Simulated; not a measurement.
# Ga2Ca2N2, PBE: a self-consistent calculation at fixed positions

Program: an electronic-structure code (development build), plane waves with its own PAW datasets. The cell matches entry 2106735 of the Crystallography Open Database, at 1.042 times its volume per atom.

## Input

Lengths are in Å, energies in eV and positions fractional. Keys for the starting density, mixing and convergence are left out.

```yaml
crystal:
  lattice:
    - [3.619579, 0.0, 0.0]
    - [0.0, 3.619579, 0.0]
    - [0.0, 0.0, 7.662963]
  atoms:
    - { symbol: Ga, position: [0.0, 0.5, 0.0839] }
    - { symbol: Ga, position: [0.5, 0.0, 0.9161] }
    - { symbol: Ca, position: [0.0, 0.5, 0.6503] }
    - { symbol: Ca, position: [0.5, 0.0, 0.3497] }
    - { symbol: "N", position: [0.0, 0.5, 0.33] }
    - { symbol: "N", position: [0.5, 0.0, 0.67] }
kpoints:
  mp_grid: { grid: [5, 5, 3], shift: [0.5, 0.5, 0.5] }
magnetization:
  spin_polarized: false
scf:
  occupations: { method: fermi_dirac }
  lower_state_search: "off"
hamiltonian:
  pseudopotentials: { kind: paw }
  xc: pbe
basis:
  ecutwfc: 420
```

## Result

- Free energy: -11972.0799 eV per cell, -1995.3467 eV per atom (its zero depends on the PAW datasets)
- Energy extrapolated to zero smearing: -11972.0719 eV per cell
- Valence electrons: 56
- k-points at the start of the run: 12
- Spin: not polarised

Electrons near each atom are the smooth valence density's integral over a sphere (radii in Å: Ga 1.40, Ca 1.40, N 1.02). The spheres may overlap, only waves up to 11 Å⁻¹ are summed, and the values aren't ionic charges.

| Atom | Electrons |
|---|---|
| Ga 1 | 12.22 |
| Ga 2 | 12.22 |
| Ca 3 | 8.57 |
| Ca 4 | 8.57 |
| N 5 | 4.78 |
| N 6 | 4.78 |

Long-wave Fourier components of the smooth valence density, as its integral over the cell times exp(-iG·r), in electrons:

| h k l | d, Å | Re | Im |
|---|---|---|---|
| 0 0 1 | 7.663 | 5.85 | 0.00 |
| 0 0 2 | 3.832 | 1.49 | 0.00 |
| 0 1 1 | 3.273 | 0.00 | 6.26 |
| 0 1 -1 | 3.273 | 0.00 | -6.26 |
| 1 0 1 | 3.273 | 0.00 | -6.26 |
| 1 0 -1 | 3.273 | 0.00 | 6.26 |
| 0 1 2 | 2.631 | 0.00 | 18.8 |
| 0 1 -2 | 2.631 | 0.00 | -18.8 |
| 1 0 2 | 2.631 | 0.00 | -18.8 |
| 1 0 -2 | 2.631 | 0.00 | 18.8 |
| 1 1 0 | 2.559 | -32.2 | 0.00 |
| 1 -1 0 | 2.559 | -32.2 | 0.00 |
| 0 0 3 | 2.554 | 15.5 | 0.00 |
| 1 1 1 | 2.428 | -5.70 | 0.00 |

This state isn't known to be the ground state.
